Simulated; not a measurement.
# Sm2Te6, PBE: a self-consistent calculation at fixed positions

Program: an electronic-structure code (development build), plane waves with its own PAW datasets. The cell matches entry 4110943 of the Crystallography Open Database, at 1.014 times its volume per atom.

## Input

Lengths are in Å, energies in eV and positions fractional. Keys for the starting density, mixing and convergence are left out.

```yaml
crystal:
  lattice:
    - [2.17689999, 12.89475355, 0.0]
    - [2.17689999, -12.89475355, 0.0]
    - [0.0, 0.0, -4.36655711]
  atoms:
    - { symbol: Sm, position: [0.16959, 0.83041, 0.75], spin: 5.0 }
    - { symbol: Sm, position: [0.83041, 0.16959, 0.25], spin: -5.0 }
    - { symbol: Te, position: [0.29533, 0.70467, 0.75] }
    - { symbol: Te, position: [0.70467, 0.29533, 0.25] }
    - { symbol: Te, position: [0.429, 0.571, 0.25] }
    - { symbol: Te, position: [0.571, 0.429, 0.75] }
    - { symbol: Te, position: [0.07094, 0.92906, 0.25] }
    - { symbol: Te, position: [0.92906, 0.07094, 0.75] }
kpoints:
  mp_grid: { grid: [4, 4, 4], shift: [0.0, 0.0, 0.0] }
magnetization:
  spin_polarized: true
scf:
  occupations: { method: fermi_dirac }
hamiltonian:
  pseudopotentials: { kind: paw }
  xc: pbe
basis:
  ecutwfc: 420
```

## Result

- Free energy: -58376.0773 eV per cell, -7297.0097 eV per atom (its zero depends on the PAW datasets)
- Energy extrapolated to zero smearing: -58375.8316 eV per cell
- Valence electrons: 128
- k-points at the start of the run: 21
- Spin: collinear
- Total spin moment of the cell: about 0.0 μB

Electrons near each atom are the smooth valence density's integral over a sphere (radii in Å: Sm 1.40, Te 1.40). The spheres may overlap, only waves up to 11 Å⁻¹ are summed, and the values aren't ionic charges. The spin moments are the program's own, from other spheres that don't overlap.

| Atom | Electrons | Spin moment, μB |
|---|---|---|
| Sm 1 | 13.69 | 5.48 |
| Sm 2 | 13.69 | -5.48 |
| Te 3 | 14.17 | 0.08 |
| Te 4 | 14.17 | -0.08 |
| Te 5 | 14.03 | 0.04 |
| Te 6 | 14.03 | -0.04 |
| Te 7 | 14.02 | -0.04 |
| Te 8 | 14.02 | 0.04 |

Long-wave Fourier components of the smooth valence density, as its integral over the cell times exp(-iG·r), in electrons:

| h k l | d, Å | Re | Im |
|---|---|---|---|
| 1 -1 0 | 12.895 | -3.56 | 0.00 |
| 2 -2 0 | 6.447 | -11.8 | 0.00 |
| 3 -3 0 | 4.298 | -16.6 | 0.00 |
| 0 1 0 | 4.293 | 4.21 | 0.00 |
| 1 0 0 | 4.293 | 4.21 | 0.00 |
| 1 -1 1 | 4.136 | 6.08 | 0.00 |
| 1 -1 -1 | 4.136 | -6.08 | 0.00 |
| 1 -2 0 | 3.884 | -4.09 | 0.00 |
| 2 -1 0 | 3.884 | -4.09 | 0.00 |
| 2 -2 1 | 3.615 | 1.51 | 0.00 |
| 2 -2 -1 | 3.615 | -1.51 | 0.00 |
| 2 -3 0 | 3.327 | -9.30 | 0.00 |
| 3 -2 0 | 3.327 | -9.30 | 0.00 |
| 4 -4 0 | 3.224 | -60.2 | 0.00 |

This state isn't known to be the ground state. An open f shell has many self-consistent states, and a run often ends in a higher one.
